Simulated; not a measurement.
# W2SiF6, a composed functional: a self-consistent calculation at fixed positions

Program: an electronic-structure code (development build), plane waves with its own PAW datasets. The cell is a known structure type with other elements put in, at an estimated volume. It was generated, and needn't be a real material.

## Input

Lengths are in Å, energies in eV and positions fractional. Keys for the starting density, mixing and convergence are left out.

```yaml
crystal:
  lattice:
    - [3.06313877, 5.30551124, 0.0]
    - [-3.06313877, 5.30551124, 0.0]
    - [0.0, 0.0, 5.07981156]
  atoms:
    - { symbol: W, position: [0.33333, 0.33334, 0.33] }
    - { symbol: W, position: [0.66667, 0.66666, 0.67] }
    - { symbol: Si, position: [0.0, 0.0, 0.0] }
    - { symbol: F, position: [0.139, 0.722, 0.799] }
    - { symbol: F, position: [0.139, 0.139, 0.799] }
    - { symbol: F, position: [0.722, 0.139, 0.799] }
    - { symbol: F, position: [0.861, 0.278, 0.201] }
    - { symbol: F, position: [0.278, 0.861, 0.201] }
    - { symbol: F, position: [0.861, 0.861, 0.201] }
kpoints:
  mp_grid: { grid: [4, 4, 4], shift: [0.0, 0.0, 0.5] }
magnetization:
  spin_polarized: false
scf:
  occupations: { method: fermi_dirac }
  lower_state_search: "off"
hamiltonian:
  pseudopotentials: { kind: paw }
  xc: { exchange: r2scan, correlation: pbe }
basis:
  ecutwfc: 500
```

## Result

- Free energy: -26273.1601 eV per cell, -2919.2400 eV per atom (its zero depends on the PAW datasets)
- Energy extrapolated to zero smearing: -26272.9561 eV per cell
- Valence electrons: 74
- k-points at the start of the run: 10
- Spin: not polarised

Electrons near each atom are the smooth valence density's integral over a sphere (radii in Å: W 1.40, Si 1.40, F 0.96). The spheres may overlap, only waves up to 11 Å⁻¹ are summed, and the values aren't ionic charges.

| Atom | Electrons |
|---|---|
| W 1 | 11.61 |
| W 2 | 11.61 |
| Si 3 | 5.73 |
| F 4 | 6.76 |
| F 5 | 6.76 |
| F 6 | 6.76 |
| F 7 | 6.76 |
| F 8 | 6.76 |
| F 9 | 6.76 |

Long-wave Fourier components of the smooth valence density, as its integral over the cell times exp(-iG·r), in electrons:

| h k l | d, Å | Re | Im |
|---|---|---|---|
| 1 1 0 | 5.306 | 5.96 | 0.00 |
| 0 1 0 | 5.306 | 5.96 | 0.00 |
| 1 0 0 | 5.306 | 5.96 | 0.00 |
| 0 0 1 | 5.080 | 3.57 | 0.00 |
| 1 1 1 | 3.669 | 16.4 | 0.00 |
| 1 1 -1 | 3.669 | 2.74 | 0.00 |
| 0 1 1 | 3.669 | 2.74 | 0.00 |
| 0 1 -1 | 3.669 | 16.4 | 0.00 |
| 1 0 1 | 3.669 | 2.74 | 0.00 |
| 1 0 -1 | 3.669 | 16.4 | 0.00 |
| 1 2 0 | 3.063 | 7.54 | 0.00 |
| 2 1 0 | 3.063 | 7.54 | 0.00 |
| 1 -1 0 | 3.063 | 7.54 | 0.00 |
| 2 2 0 | 2.653 | -18.9 | 0.00 |

This state isn't known to be the ground state.
